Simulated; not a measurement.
# N8Tl4Mn4, PBE: a self-consistent calculation at fixed positions

Program: an electronic-structure code (development build), plane waves with its own PAW datasets. The cell is a known structure type with other elements put in, at an estimated volume. It was generated, and needn't be a real material.

## Input

Lengths are in Å, energies in eV and positions fractional. Keys for the starting density, mixing and convergence are left out.

```yaml
crystal:
  lattice:
    - [5.50570344, 9.53615265, 0.0]
    - [-2.75285172, 4.76807633, 0.0]
    - [-2.75285172, 1.58935473, 4.73086107]
  atoms:
    - { symbol: "N", position: [0.25, 0.5, 0.0], spin: 0.0 }
    - { symbol: "N", position: [0.75, 0.5, 0.0], spin: 0.0 }
    - { symbol: "N", position: [0.0, 0.5, 0.0], spin: 0.0 }
    - { symbol: "N", position: [0.5, 0.5, 0.0], spin: 0.0 }
    - { symbol: "N", position: [0.25, 0.0, 0.0], spin: 0.0 }
    - { symbol: "N", position: [0.75, 0.0, 0.0], spin: 0.0 }
    - { symbol: "N", position: [0.25, 0.0, 0.5], spin: 0.0 }
    - { symbol: "N", position: [0.75, 0.0, 0.5], spin: 0.0 }
    - { symbol: Tl, position: [0.0615, 0.754, 0.369], spin: 0.0 }
    - { symbol: Tl, position: [0.5615, 0.754, 0.369], spin: 0.0 }
    - { symbol: Tl, position: [0.4385, 0.246, 0.631], spin: 0.0 }
    - { symbol: Tl, position: [0.9385, 0.246, 0.631], spin: 0.0 }
    - { symbol: Mn, position: [0.1905, 0.238, 0.143], spin: 4.5 }
    - { symbol: Mn, position: [0.6905, 0.238, 0.143], spin: 4.5 }
    - { symbol: Mn, position: [0.3095, 0.762, 0.857], spin: 4.5 }
    - { symbol: Mn, position: [0.8095, 0.762, 0.857], spin: 4.5 }
kpoints:
  mp_grid: { grid: [2, 5, 4], shift: [0.5, 0.5, 0.5] }
magnetization:
  spin_polarized: true
scf:
  occupations: { method: fermi_dirac, width: 0.0227 }
hamiltonian:
  pseudopotentials: { kind: paw }
  xc: pbe
basis:
  ecutwfc: 420
```

## Result

- Free energy: -64441.8082 eV per cell, -4027.6130 eV per atom (its zero depends on the PAW datasets)
- Energy extrapolated to zero smearing: -64441.7981 eV per cell
- Valence electrons: 152
- k-points at the start of the run: 20
- Spin: collinear, with every site's spin moment under 0.01 μB

Electrons near each atom are the smooth valence density's integral over a sphere (radii in Å: N 1.02, Tl 1.40, Mn 1.40). The spheres may overlap, only waves up to 11 Å⁻¹ are summed, and the values aren't ionic charges.

| Atom | Electrons |
|---|---|
| N 1 | 4.96 |
| N 2 | 4.96 |
| N 3 | 4.96 |
| N 4 | 4.96 |
| N 5 | 4.96 |
| N 6 | 4.96 |
| N 7 | 5.08 |
| N 8 | 5.08 |
| Tl 9 | 11.13 |
| Tl 10 | 11.13 |
| Tl 11 | 11.13 |
| Tl 12 | 11.13 |
| Mn 13 | 16.99 |
| Mn 14 | 16.99 |
| Mn 15 | 16.99 |
| Mn 16 | 16.99 |

Long-wave Fourier components of the smooth valence density, as its integral over the cell times exp(-iG·r), in electrons:

| h k l | d, Å | Re | Im |
|---|---|---|---|
| 0 0 1 | 4.731 | 22.4 | 0.00 |
| 0 1 1 | 4.520 | -26.4 | 0.00 |
| 2 1 0 | 4.520 | -26.5 | 0.00 |
| 2 0 0 | 4.520 | -26.5 | 0.00 |
| 2 0 -1 | 3.958 | 4.41 | 0.00 |
| 2 1 1 | 3.958 | 4.41 | 0.00 |
| 0 1 0 | 3.958 | 4.41 | 0.00 |
| 0 1 2 | 2.846 | -65.4 | 0.00 |
| 2 1 -1 | 2.846 | -65.4 | 0.00 |
| 2 0 1 | 2.846 | -65.3 | 0.00 |
| 2 -1 -1 | 2.753 | 64.0 | 0.00 |
| 4 1 0 | 2.753 | 64.0 | 0.00 |
| 2 2 1 | 2.753 | 64.0 | 0.00 |
| 2 0 -2 | 2.439 | 2.32 | 0.00 |

This state isn't known to be the ground state.
